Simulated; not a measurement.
# Ba2I2F2, a composed functional: a self-consistent calculation at fixed positions

Program: an electronic-structure code (development build), plane waves with its own PAW datasets. The cell is strained, with displaced atoms. It was generated, and needn't be a real material.

## Input

Lengths are in Å, energies in eV and positions fractional. Keys for the starting density, mixing and convergence are left out.

```yaml
crystal:
  lattice:
    - [4.498098, 0.047871, 0.006852]
    - [0.047871, 4.604862, 0.044976]
    - [0.011723, 0.076944, 7.880032]
  atoms:
    - { symbol: Ba, position: [0.23949, 0.252637, 0.166725] }
    - { symbol: Ba, position: [0.750936, 0.743085, 0.832619] }
    - { symbol: I, position: [0.248007, 0.259854, 0.649888] }
    - { symbol: I, position: [0.752333, 0.742495, 0.353946] }
    - { symbol: F, position: [0.754629, 0.237151, 0.995899] }
    - { symbol: F, position: [0.255399, 0.738821, 0.004195] }
kpoints:
  mp_grid: { grid: [4, 4, 3], shift: [0.5, 0.0, 0.0] }
magnetization:
  spin_polarized: false
scf:
  occupations: { method: fermi_dirac, width: 0.1388 }
  lower_state_search: "off"
hamiltonian:
  pseudopotentials: { kind: paw }
  xc: { exchange: r2scan, correlation: pbe }
basis:
  ecutwfc: 500
```

## Result

- Free energy: -28615.9779 eV per cell, -4769.3297 eV per atom (its zero depends on the PAW datasets)
- Energy extrapolated to zero smearing: -28615.9779 eV per cell
- Valence electrons: 68
- k-points at the start of the run: 24
- Spin: not polarised

Electrons near each atom are the smooth valence density's integral over a sphere (radii in Å: Ba 1.40, I 1.40, F 0.96). The spheres may overlap, only waves up to 11 Å⁻¹ are summed, and the values aren't ionic charges.

| Atom | Electrons |
|---|---|
| Ba 1 | 7.36 |
| Ba 2 | 7.36 |
| I 3 | 15.19 |
| I 4 | 15.19 |
| F 5 | 6.77 |
| F 6 | 6.77 |

Long-wave Fourier components of the smooth valence density, as the integral over the cell of the density times exp(-iG·r), in electrons:

| h k l | d, Å | Re | Im |
|---|---|---|---|
| 0 0 1 | 7.879 | 3.09 | 0.24 |
| 0 1 0 | 4.603 | -1.75 | 0.01 |
| 1 0 0 | 4.497 | 0.75 | 0.01 |
| 0 1 1 | 4.009 | 12.1 | -0.52 |
| 0 1 -1 | 3.941 | -10.7 | -0.01 |
| 0 0 2 | 3.939 | 0.12 | 0.14 |
| 1 0 1 | 3.910 | 10.7 | -0.52 |
| 1 0 -1 | 3.901 | -10.8 | 0.02 |
| 1 1 0 | 3.251 | -17.9 | 0.35 |
| 1 -1 0 | 3.184 | 17.4 | 1.48 |
| 0 1 2 | 3.022 | -24.5 | 0.55 |
| 1 1 1 | 3.022 | 19.2 | 0.09 |
| 1 1 -1 | 2.989 | 20.4 | 0.40 |
| 1 0 2 | 2.967 | -25.8 | 0.31 |

This state isn't known to be the ground state.
